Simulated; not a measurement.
# Ru2B4, r2SCAN +U with spin-orbit coupling: a self-consistent calculation at fixed positions

Program: an electronic-structure code (development build), plane waves with its own PAW datasets. The cell is a known structure type with other elements put in, at an estimated volume. It was generated, and needn't be a real material.

## Input

Lengths are in Å, energies in eV and positions fractional. Keys for the starting density, mixing and convergence are left out.

```yaml
crystal:
  lattice:
    - [4.684164, 0.0, 0.0]
    - [0.0, 2.8721, 0.0]
    - [0.0, 0.0, 4.076142]
  atoms:
    - { symbol: Ru, position: [0.0, 0.0, 0.1535], spin: 2, spin_axis: [0.37033, -0.77352, -0.51433] }
    - { symbol: Ru, position: [0.5, 0.5, 0.8465], spin: 2, spin_axis: [0.37033, -0.77352, -0.51433] }
    - { symbol: B, position: [0.808, 0.0, 0.632] }
    - { symbol: B, position: [0.192, 0.0, 0.632] }
    - { symbol: B, position: [0.308, 0.5, 0.368] }
    - { symbol: B, position: [0.692, 0.5, 0.368] }
kpoints:
  mp_grid: { grid: [4, 6, 5], shift: [0.0, 0.5, 0.5] }
magnetization:
  noncollinear: true
  spin_orbit: true
scf:
  occupations: { method: fermi_dirac, width: 0.0222 }
hamiltonian:
  pseudopotentials: { kind: paw_fr }
  xc: r2scan
  hubbard:
    projectors: all-electron-ortho-atomic
    sites: [{ species: Ru, l: d, u_eff: 1.02 }]
basis:
  ecutwfc: 500
```

## Result

- Free energy: -12394.4032 eV per cell, -2065.7339 eV per atom (its zero depends on the PAW datasets)
- Energy extrapolated to zero smearing: -12394.4022 eV per cell
- Valence electrons: 44
- k-points at the start of the run: 60
- Spin: spinor wavefunctions, with every site's spin moment under 0.01 μB

Electrons near each atom are the smooth valence density's integral over a sphere (radii in Å: Ru 1.40, B 1.15). The spheres may overlap, only waves up to 11 Å⁻¹ are summed, and the values aren't ionic charges.

| Atom | Electrons |
|---|---|
| Ru 1 | 15.72 |
| Ru 2 | 15.72 |
| B 3 | 3.29 |
| B 4 | 3.29 |
| B 5 | 3.29 |
| B 6 | 3.29 |

Eigenvalues of the Hubbard occupation matrices (spin and orbital together):

- Ru 1 4d: 0.61 0.61 0.62 0.62 0.70 0.70 0.78 0.78 0.83 0.83
- Ru 2 4d: 0.61 0.61 0.62 0.62 0.70 0.70 0.78 0.78 0.83 0.83

Long-wave Fourier components of the smooth valence density, as its integral over the cell times exp(-iG·r), in electrons:

| h k l | d, Å | Re | Im |
|---|---|---|---|
| 0 0 1 | 4.076 | 8.38 | 0.00 |
| 1 0 1 | 3.075 | 0.00 | -14.7 |
| 1 0 -1 | 3.075 | 0.00 | 14.7 |
| 1 1 0 | 2.449 | 16.8 | 0.00 |
| 1 -1 0 | 2.449 | 16.8 | 0.00 |
| 0 1 1 | 2.348 | 0.00 | -9.64 |
| 0 1 -1 | 2.348 | 0.00 | 9.64 |
| 2 0 0 | 2.342 | 12.2 | 0.00 |
| 1 1 1 | 2.099 | 6.40 | 0.00 |
| 1 1 -1 | 2.099 | 6.40 | 0.00 |
| 1 -1 1 | 2.099 | 6.40 | 0.00 |
| 1 -1 -1 | 2.099 | 6.40 | 0.00 |
| 0 0 2 | 2.038 | -4.59 | 0.00 |
| 2 0 1 | 2.031 | 7.72 | 0.00 |

This state isn't known to be the ground state.
